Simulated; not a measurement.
# Ba3MgTa2O8, r2SCAN: a self-consistent calculation at fixed positions

Program: an electronic-structure code (development build), plane waves with its own PAW datasets. The cell is a crystal's, with a point defect. It was generated, and needn't be a real material.

## Input

Lengths are in Å, energies in eV and positions fractional. Keys for the starting density, mixing and convergence are left out.

```yaml
crystal:
  lattice:
    - [5.82466, -0.02693, 0.018322]
    - [-2.935647, 5.091567, 0.010212]
    - [0.022511, 0.027485, 7.125956]
  atoms:
    - { symbol: Ba, position: [0.341085, 0.688524, 0.659639] }
    - { symbol: Ba, position: [0.647278, 0.311441, 0.335426] }
    - { symbol: Ba, position: [0.012874, 0.00631, 0.015434] }
    - { symbol: Mg, position: [0.96315, 0.998279, 0.497063] }
    - { symbol: Ta, position: [0.344783, 0.667792, 0.185758] }
    - { symbol: Ta, position: [0.683869, 0.336063, 0.827033] }
    - { symbol: O, position: [0.504384, 0.010557, 0.001535] }
    - { symbol: O, position: [0.498459, 0.497343, 0.005417] }
    - { symbol: O, position: [0.154586, 0.304187, 0.326749] }
    - { symbol: O, position: [0.662633, 0.84985, 0.326923] }
    - { symbol: O, position: [0.180952, 0.827362, 0.322322] }
    - { symbol: O, position: [0.341434, 0.170326, 0.661436] }
    - { symbol: O, position: [0.832694, 0.660945, 0.677371] }
    - { symbol: O, position: [0.814471, 0.161183, 0.675277] }
kpoints:
  mp_grid: { grid: [4, 4, 3], shift: [0.0, 0.0, 0.0] }
magnetization:
  spin_polarized: false
scf:
  occupations: { method: tetrahedron }
  lower_state_search: "off"
hamiltonian:
  pseudopotentials: { kind: paw }
  xc: r2scan
basis:
  ecutwfc: 500
```

## Result

- Free energy: -44277.8861 eV per cell, -3162.7062 eV per atom (its zero depends on the PAW datasets)
- Valence electrons: 114
- k-points at the start of the run: 26
- Spin: not polarised

Electrons near each atom are the smooth valence density's integral over a sphere (radii in Å: Ba 1.40, Mg 1.40, Ta 1.40, O 0.95). The spheres may overlap, only waves up to 11 Å⁻¹ are summed, and the values aren't ionic charges.

| Atom | Electrons |
|---|---|
| Ba 1 | 7.38 |
| Ba 2 | 7.40 |
| Ba 3 | 7.40 |
| Mg 4 | 9.69 |
| Ta 5 | 11.59 |
| Ta 6 | 11.53 |
| O 7 | 5.74 |
| O 8 | 5.73 |
| O 9 | 5.72 |
| O 10 | 5.82 |
| O 11 | 5.76 |
| O 12 | 5.68 |
| O 13 | 5.73 |
| O 14 | 5.80 |

Long-wave Fourier components of the smooth valence density, as its integral over the cell times exp(-iG·r), in electrons:

| h k l | d, Å | Re | Im |
|---|---|---|---|
| 0 0 1 | 7.126 | -4.50 | -1.82 |
| 0 1 0 | 5.078 | 6.83 | -1.31 |
| 1 -1 0 | 5.073 | 1.87 | 1.74 |
| 1 0 0 | 5.032 | -8.37 | 2.37 |
| 0 1 1 | 4.150 | 4.78 | -2.30 |
| 1 -1 1 | 4.136 | 8.81 | -4.17 |
| 1 -1 -1 | 4.129 | -19.4 | -0.41 |
| 1 0 1 | 4.129 | -29.3 | -0.11 |
| 0 1 -1 | 4.120 | -19.6 | 1.25 |
| 1 0 -1 | 4.093 | 0.06 | -1.68 |
| 0 0 2 | 3.563 | -8.45 | -0.75 |
| 1 -2 0 | 2.939 | 11.5 | 3.67 |
| 0 1 2 | 2.927 | 19.6 | -1.30 |
| 1 0 2 | 2.921 | -2.88 | 1.98 |

This state isn't known to be the ground state.
